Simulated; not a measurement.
# In2O4Ga2, PBE0: a self-consistent calculation at fixed positions

Program: an electronic-structure code (development build), plane waves with its own PAW datasets. The cell is a known structure type with other elements put in, then strained and with its atoms displaced. It was generated, and needn't be a real material.

## Input

Lengths are in Å, energies in eV and positions fractional. Keys for the starting density, mixing and convergence are left out.

```yaml
crystal:
  lattice:
    - [1.668287, 2.921342, -0.055044]
    - [-1.684604, 2.930762, -0.009232]
    - [-0.174072, -0.141006, 12.825483]
  atoms:
    - { symbol: In, position: [0.288689, 0.357768, 0.253825] }
    - { symbol: In, position: [0.645479, 0.689515, 0.750681] }
    - { symbol: O, position: [0.327133, 0.322093, 0.094283] }
    - { symbol: O, position: [0.653166, 0.696214, 0.585012] }
    - { symbol: O, position: [0.305393, 0.32804, 0.411777] }
    - { symbol: O, position: [0.671693, 0.665573, 0.923181] }
    - { symbol: Ga, position: [0.986697, 0.98853, 0.987891] }
    - { symbol: Ga, position: [0.017958, 0.0371, 0.489664] }
kpoints:
  mp_grid: { grid: [4, 4, 1], shift: [0, 0, 0] }
magnetization:
  spin_polarized: false
scf:
  occupations: { method: fermi_dirac, width: 0.0863 }
hamiltonian:
  pseudopotentials: { kind: paw }
  xc: pbe0
basis:
  ecutwfc: 420
```

## Result

The hybrid ran on the mesh above. Its free energy and density were then corrected to a 6×6×2 mesh, by adding the change that a PBE run showed between the two meshes.

- Free energy: -21035.5693 eV per cell, -2629.4462 eV per atom (its zero depends on the PAW datasets)
- Valence electrons: 76
- k-points at the start of the run: 10
- Spin: not polarised

Electrons near each atom are the smooth valence density's integral over a sphere (radii in Å: In 1.40, O 0.95, Ga 1.40). The spheres may overlap, only waves up to 11 Å⁻¹ are summed, and the values aren't ionic charges.

| Atom | Electrons |
|---|---|
| In 1 | 11.56 |
| In 2 | 11.39 |
| O 3 | 5.57 |
| O 4 | 5.59 |
| O 5 | 5.68 |
| O 6 | 5.66 |
| Ga 7 | 11.73 |
| Ga 8 | 11.75 |

Long-wave Fourier components of the smooth valence density, as its integral over the cell times exp(-iG·r), in electrons:

| h k l | d, Å | Re | Im |
|---|---|---|---|
| 0 0 1 | 12.820 | -0.22 | -0.53 |
| 0 0 2 | 6.410 | 11.2 | 3.27 |
| 0 0 3 | 4.273 | 0.69 | 0.34 |
| 0 0 4 | 3.205 | 23.4 | 4.96 |
| 1 1 0 | 2.925 | -1.63 | -2.62 |
| 0 1 0 | 2.916 | 2.35 | -0.20 |
| 1 0 0 | 2.901 | 3.14 | -2.10 |
| 1 1 -1 | 2.866 | -17.8 | 2.58 |
| 0 1 1 | 2.851 | -20.6 | 4.96 |
| 1 0 -1 | 2.851 | 20.5 | 5.38 |
| 1 1 1 | 2.839 | 19.6 | 5.43 |
| 0 1 -1 | 2.836 | 20.0 | 0.29 |
| 1 0 1 | 2.808 | -20.4 | -0.32 |
| 1 1 -2 | 2.684 | 18.7 | -4.27 |

This state isn't known to be the ground state.
